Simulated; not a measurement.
# Ga3S7, a composed functional: a self-consistent calculation at fixed positions

Program: an electronic-structure code (development build), plane waves with its own PAW datasets. The system is an isolated atom, molecule or cluster in a periodic box.

## Input

Lengths are in Å, energies in eV and positions fractional. Keys for the starting density, mixing and convergence are left out.

```yaml
crystal:
  lattice:
    - [16.752082, 0.0, 0.0]
    - [0.0, 11.418123, 0.0]
    - [0.0, 0.0, 14.011143]
  atoms:
    - { symbol: Ga, position: [0.475799351, 0.54094833, 0.518404332], spin: 0.1 }
    - { symbol: S, position: [0.469006948, 0.63418013, 0.664530439], spin: 0.1 }
    - { symbol: S, position: [0.529899579, 0.356398942, 0.530877846], spin: 0.1 }
    - { symbol: Ga, position: [0.333626864, 0.64812908, 0.626885909], spin: 0.1 }
    - { symbol: S, position: [0.343113284, 0.554573305, 0.475938967], spin: 0.1 }
    - { symbol: S, position: [0.563297346, 0.632507636, 0.413784413], spin: 0.1 }
    - { symbol: Ga, position: [0.61624991, 0.442072381, 0.422512081], spin: 0.1 }
    - { symbol: S, position: [0.625380508, 0.35187092, 0.272339099], spin: 0.1 }
    - { symbol: S, position: [0.750661993, 0.430844469, 0.465270401], spin: 0.1 }
    - { symbol: S, position: [0.249338007, 0.562010715, 0.727660901], spin: 0.1 }
kpoints:
  mp_grid: { grid: [1, 1, 1], shift: [0.0, 0.0, 0.0] }
magnetization:
  spin_polarized: true
scf:
  occupations: { method: gaussian, width: 0.0261 }
hamiltonian:
  pseudopotentials: { kind: paw }
  xc:
    exchange: { pbe: { weight: 1.0, kappa: 0.786, mu: 0.1507 } }
    correlation: lda
basis:
  ecutwfc: 420
```

## Result

- Free energy: -17687.3956 eV per cell, -1768.7396 eV per atom (its zero depends on the PAW datasets)
- Energy extrapolated to zero smearing: -17687.3885 eV per cell
- Valence electrons: 81
- k-points at the start of the run: 1
- Spin: collinear
- Total spin moment of the cell: about 5.0 μB

Electrons near each atom are the smooth valence density's integral over a sphere (radii in Å: Ga 1.40, S 1.32). The spheres may overlap, only waves up to 11 Å⁻¹ are summed, and the values aren't ionic charges. The spin moments are the program's own, from other spheres that don't overlap.

| Atom | Electrons | Spin moment, μB |
|---|---|---|
| Ga 1 | 12.30 | -0.01 |
| S 2 | 5.18 | 0.23 |
| S 3 | 5.20 | 0.25 |
| Ga 4 | 12.04 | -0.01 |
| S 5 | 5.17 | 0.23 |
| S 6 | 5.18 | 0.28 |
| Ga 7 | 12.20 | -0.01 |
| S 8 | 4.92 | 0.78 |
| S 9 | 4.93 | 0.76 |
| S 10 | 5.01 | 0.47 |

Long-wave Fourier components of the smooth valence density, as its integral over the cell times exp(-iG·r), in electrons:

| h k l | d, Å | Re | Im |
|---|---|---|---|
| 1 0 0 | 16.752 | -52.7 | -2.91 |
| 0 0 1 | 14.011 | -59.1 | 5.54 |
| 0 1 0 | 11.418 | -61.5 | 9.81 |
| 1 0 1 | 10.748 | 64.7 | -1.22 |
| 1 0 -1 | 10.748 | 17.5 | -0.65 |
| 1 1 0 | 9.435 | 60.5 | -4.93 |
| 1 -1 0 | 9.435 | 18.6 | 7.59 |
| 0 1 1 | 8.851 | 29.8 | -9.73 |
| 0 1 -1 | 8.851 | 62.9 | -3.53 |
| 2 0 0 | 8.376 | 7.91 | -2.13 |
| 1 1 1 | 7.826 | -53.2 | 11.1 |
| 1 1 -1 | 7.826 | -37.0 | 3.51 |
| 1 -1 1 | 7.826 | -44.8 | -8.36 |
| 1 -1 -1 | 7.826 | 6.35 | 2.14 |

This state isn't known to be the ground state.
